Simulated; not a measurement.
# Mo6Sn2, PBE: a self-consistent calculation at fixed positions

Program: an electronic-structure code (development build), plane waves with its own PAW datasets. The cell matches entry 1521796 of the Crystallography Open Database, at 0.978 times its volume per atom.

## Input

Lengths are in Å, energies in eV and positions fractional. Keys for the starting density, mixing and convergence are left out.

```yaml
crystal:
  lattice:
    - [5.057096, 0.0, 0.0]
    - [0.0, 5.057096, 0.0]
    - [0.0, 0.0, 5.057096]
  atoms:
    - { symbol: Mo, position: [0.25, 0.0, 0.5] }
    - { symbol: Mo, position: [0.5, 0.75, 0.0] }
    - { symbol: Mo, position: [0.75, 0.0, 0.5] }
    - { symbol: Mo, position: [0.5, 0.25, 0.0] }
    - { symbol: Mo, position: [0.0, 0.5, 0.75] }
    - { symbol: Mo, position: [0.0, 0.5, 0.25] }
    - { symbol: Sn, position: [0.0, 0.0, 0.0] }
    - { symbol: Sn, position: [0.5, 0.5, 0.5] }
kpoints:
  mp_grid: { grid: [4, 4, 4], shift: [0.5, 0.5, 0.5] }
magnetization:
  spin_polarized: false
scf:
  occupations: { method: fermi_dirac }
  lower_state_search: "off"
hamiltonian:
  pseudopotentials: { kind: paw }
  xc: pbe
basis:
  ecutwfc: 420
```

## Result

- Free energy: -41784.0727 eV per cell, -5223.0091 eV per atom (its zero depends on the PAW datasets)
- Energy extrapolated to zero smearing: -41784.0125 eV per cell
- Valence electrons: 112
- k-points at the start of the run: 4
- Spin: not polarised

Electrons near each atom are the smooth valence density's integral over a sphere (radii in Å: Mo 1.40, Sn 1.40). The spheres may overlap, only waves up to 11 Å⁻¹ are summed, and the values aren't ionic charges.

| Atom | Electrons |
|---|---|
| Mo 1 | 12.86 |
| Mo 2 | 12.86 |
| Mo 3 | 12.86 |
| Mo 4 | 12.86 |
| Mo 5 | 12.86 |
| Mo 6 | 12.86 |
| Sn 7 | 12.77 |
| Sn 8 | 12.77 |

Long-wave Fourier components of the smooth valence density, as its integral over the cell times exp(-iG·r), in electrons:

| h k l | d, Å | Re | Im |
|---|---|---|---|
| 0 1 1 | 3.576 | 0.52 | 0.00 |
| 0 1 -1 | 3.576 | 0.52 | 0.00 |
| 1 0 1 | 3.576 | 0.52 | 0.00 |
| 1 0 -1 | 3.576 | 0.52 | 0.00 |
| 1 1 0 | 3.576 | 0.52 | 0.00 |
| 1 -1 0 | 3.576 | 0.52 | 0.00 |
| 0 0 2 | 2.529 | 26.5 | 0.00 |
| 0 2 0 | 2.529 | 26.5 | 0.00 |
| 2 0 0 | 2.529 | 26.5 | 0.00 |
| 0 1 2 | 2.262 | 21.3 | 0.00 |
| 0 1 -2 | 2.262 | 21.3 | 0.00 |
| 0 2 1 | 2.262 | -21.3 | 0.00 |
| 0 2 -1 | 2.262 | -21.3 | 0.00 |
| 1 0 2 | 2.262 | -21.3 | 0.00 |

This state isn't known to be the ground state.
